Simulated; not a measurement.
# As2Zr2Be2, r2SCAN: a self-consistent calculation at fixed positions

Program: an electronic-structure code (development build), plane waves with its own PAW datasets. The cell is a known structure type with other elements put in, at an estimated volume, with no exact symmetry. It was generated, and needn't be a real material.

## Input

Lengths are in Å, energies in eV and positions fractional. Keys for the starting density, mixing and convergence are left out.

```yaml
crystal:
  lattice:
    - [3.9740204, -0.02498839, 0.03664818]
    - [-0.02498839, 3.92138506, -0.02450945]
    - [0.0607932, -0.04065791, 6.64977958]
  atoms:
    - { symbol: As, position: [0.005819, 0.505706, 0.775542] }
    - { symbol: As, position: [0.491796, 0.992402, 0.231826] }
    - { symbol: Zr, position: [0.982487, 0.498131, 0.366239] }
    - { symbol: Zr, position: [0.504732, 0.970885, 0.631071] }
    - { symbol: Be, position: [0.040258, 0.005377, 0.006136] }
    - { symbol: Be, position: [0.465632, 0.546445, 0.020345] }
kpoints:
  mp_grid: { grid: [5, 5, 3], shift: [0.5, 0.5, 0.5] }
magnetization:
  spin_polarized: false
scf:
  occupations: { method: fermi_dirac, width: 0.142 }
  lower_state_search: "off"
hamiltonian:
  pseudopotentials: { kind: paw }
  xc: r2scan
basis:
  ecutwfc: 500
```

## Result

- Free energy: -18307.8203 eV per cell, -3051.3034 eV per atom (its zero depends on the PAW datasets)
- Energy extrapolated to zero smearing: -18307.6722 eV per cell
- Valence electrons: 58
- k-points at the start of the run: 38
- Spin: not polarised

Electrons near each atom are the smooth valence density's integral over a sphere (radii in Å: As 1.40, Zr 1.40, Be 1.31). The spheres may overlap, only waves up to 11 Å⁻¹ are summed, and the values aren't ionic charges.

| Atom | Electrons |
|---|---|
| As 1 | 14.26 |
| As 2 | 14.37 |
| Zr 3 | 9.99 |
| Zr 4 | 9.98 |
| Be 5 | 1.72 |
| Be 6 | 1.78 |

Long-wave Fourier components of the smooth valence density, as its integral over the cell times exp(-iG·r), in electrons:

| h k l | d, Å | Re | Im |
|---|---|---|---|
| 0 0 1 | 6.649 | -6.93 | -0.47 |
| 1 0 0 | 3.973 | -0.03 | -0.41 |
| 0 1 0 | 3.921 | -0.12 | 2.59 |
| 1 0 1 | 3.438 | 0.84 | 10.5 |
| 0 1 -1 | 3.396 | 0.34 | 11.1 |
| 1 0 -1 | 3.384 | 0.40 | -12.8 |
| 0 1 1 | 3.360 | -1.28 | -12.0 |
| 0 0 2 | 3.324 | -20.3 | 0.68 |
| 1 -1 0 | 2.808 | -29.3 | 0.73 |
| 1 1 0 | 2.774 | -28.8 | -1.93 |
| 1 -1 1 | 2.607 | 3.39 | -0.14 |
| 1 0 2 | 2.573 | -0.36 | 15.0 |
| 1 -1 -1 | 2.567 | 5.48 | -0.41 |
| 1 1 1 | 2.563 | 3.02 | 0.81 |

This state isn't known to be the ground state.
